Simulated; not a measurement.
# CaMg2As2, r2SCAN: a self-consistent calculation at fixed positions

Program: an electronic-structure code (development build), plane waves with its own PAW datasets. The cell is a known structure type with other elements put in, at an estimated volume. It was generated, and needn't be a real material.

## Input

Lengths are in Å, energies in eV and positions fractional. Keys for the starting density, mixing and convergence are left out.

```yaml
crystal:
  lattice:
    - [4.401931, 0.0, 0.0]
    - [-2.200966, 3.812186, 0.0]
    - [0.0, 0.0, 7.160223]
  atoms:
    - { symbol: Ca, position: [0.0, 0.0, 0.0] }
    - { symbol: Mg, position: [0.3333, 0.6667, 0.6315] }
    - { symbol: Mg, position: [0.6667, 0.3333, 0.3685] }
    - { symbol: As, position: [0.3333, 0.6667, 0.246] }
    - { symbol: As, position: [0.6667, 0.3333, 0.754] }
kpoints:
  mp_grid: { grid: [5, 5, 3], shift: [0.0, 0.0, 0.0] }
magnetization:
  spin_polarized: false
scf:
  occupations: { method: fermi_dirac }
  lower_state_search: "off"
hamiltonian:
  pseudopotentials: { kind: paw }
  xc: r2scan
basis:
  ecutwfc: 500
```

## Result

- Free energy: -15409.2842 eV per cell, -3081.8568 eV per atom (its zero depends on the PAW datasets)
- Energy extrapolated to zero smearing: -15409.2842 eV per cell
- Valence electrons: 60
- k-points at the start of the run: 24
- Spin: not polarised

Electrons near each atom are the smooth valence density's integral over a sphere (radii in Å: Ca 1.40, Mg 1.40, As 1.40). The spheres may overlap, only waves up to 11 Å⁻¹ are summed, and the values aren't ionic charges.

| Atom | Electrons |
|---|---|
| Ca 1 | 8.37 |
| Mg 2 | 8.94 |
| Mg 3 | 8.94 |
| As 4 | 14.23 |
| As 5 | 14.23 |

Long-wave Fourier components of the smooth valence density, as its integral over the cell times exp(-iG·r), in electrons:

| h k l | d, Å | Re | Im |
|---|---|---|---|
| 0 0 1 | 7.160 | -3.02 | 0.00 |
| 0 1 0 | 3.812 | -12.8 | 0.00 |
| 1 0 0 | 3.812 | -12.8 | 0.00 |
| 1 -1 0 | 3.812 | -12.9 | 0.00 |
| 0 0 2 | 3.580 | -17.5 | 0.00 |
| 0 1 1 | 3.365 | 20.3 | 0.00 |
| 0 1 -1 | 3.365 | 1.36 | 0.00 |
| 1 0 1 | 3.365 | 1.36 | 0.00 |
| 1 0 -1 | 3.365 | 20.3 | 0.00 |
| 1 -1 1 | 3.365 | 20.4 | 0.00 |
| 1 -1 -1 | 3.365 | 1.37 | 0.00 |
| 0 1 2 | 2.610 | 26.8 | 0.00 |
| 0 1 -2 | 2.610 | 2.32 | 0.00 |
| 1 0 2 | 2.610 | 2.32 | 0.00 |

This state isn't known to be the ground state.
